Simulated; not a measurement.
# RuNaO2, PBE0: a self-consistent calculation at fixed positions

Program: an electronic-structure code (development build), plane waves with its own PAW datasets. The cell is strained, with displaced atoms. It was generated, and needn't be a real material.

## Input

Lengths are in Å, energies in eV and positions fractional. Keys for the starting density, mixing and convergence are left out.

```yaml
crystal:
  lattice:
    - [1.539028, 2.636757, -0.01203]
    - [-1.434485, 2.576399, 0.005283]
    - [-0.06638, -1.74481, 5.428544]
  atoms:
    - { symbol: Ru, position: [0.518804, 0.509429, 0.513929], spin: 2.0 }
    - { symbol: Na, position: [0.96493, 0.095899, 0.974895] }
    - { symbol: O, position: [0.250119, 0.134448, 0.697316] }
    - { symbol: O, position: [0.801617, 0.737733, 0.295873] }
kpoints:
  mp_grid: { grid: [7, 7, 4], shift: [0, 0, 0] }
magnetization:
  spin_polarized: true
scf:
  occupations: { method: fermi_dirac }
hamiltonian:
  pseudopotentials: { kind: paw }
  xc: pbe0
basis:
  ecutwfc: 420
```

## Result

- Free energy: -8499.6401 eV per cell, -2124.9100 eV per atom (its zero depends on the PAW datasets)
- Energy extrapolated to zero smearing: -8499.6401 eV per cell
- Valence electrons: 37
- k-points at the start of the run: 99
- Spin: collinear
- Total spin moment of the cell: about 1.0 μB

Electrons near each atom are the smooth valence density's integral over a sphere (radii in Å: Ru 1.40, Na 1.40, O 0.95). The spheres may overlap, only waves up to 11 Å⁻¹ are summed, and the values aren't ionic charges. The spin moments are the program's own, from other spheres that don't overlap.

| Atom | Electrons | Spin moment, μB |
|---|---|---|
| Ru 1 | 15.93 | 0.53 |
| Na 2 | 8.65 | 0.00 |
| O 3 | 5.95 | 0.07 |
| O 4 | 5.73 | 0.07 |

Long-wave Fourier components of the smooth valence density, as the integral over the cell of the density times exp(-iG·r), in electrons:

| h k l | d, Å | Re | Im |
|---|---|---|---|
| 0 0 1 | 5.426 | -8.86 | 2.30 |
| 0 0 2 | 2.713 | 7.66 | 0.16 |
| 1 0 0 | 2.589 | -0.90 | 2.15 |
| 1 1 -1 | 2.573 | -4.29 | -2.79 |
| 0 1 0 | 2.511 | -0.62 | -2.10 |
| 1 0 -1 | 2.509 | 6.54 | 1.57 |
| 1 1 0 | 2.479 | 6.77 | -5.36 |
| 0 1 -1 | 2.417 | 4.96 | -6.81 |
| 1 1 -2 | 2.196 | 17.7 | -2.33 |
| 1 0 1 | 2.196 | 17.9 | -0.13 |
| 0 1 1 | 2.162 | 16.6 | -1.15 |
| 1 0 -2 | 2.056 | 1.92 | -1.39 |
| 1 1 1 | 2.032 | 3.71 | 1.48 |
| 0 1 -2 | 1.993 | -0.87 | -4.25 |

This state isn't known to be the ground state.
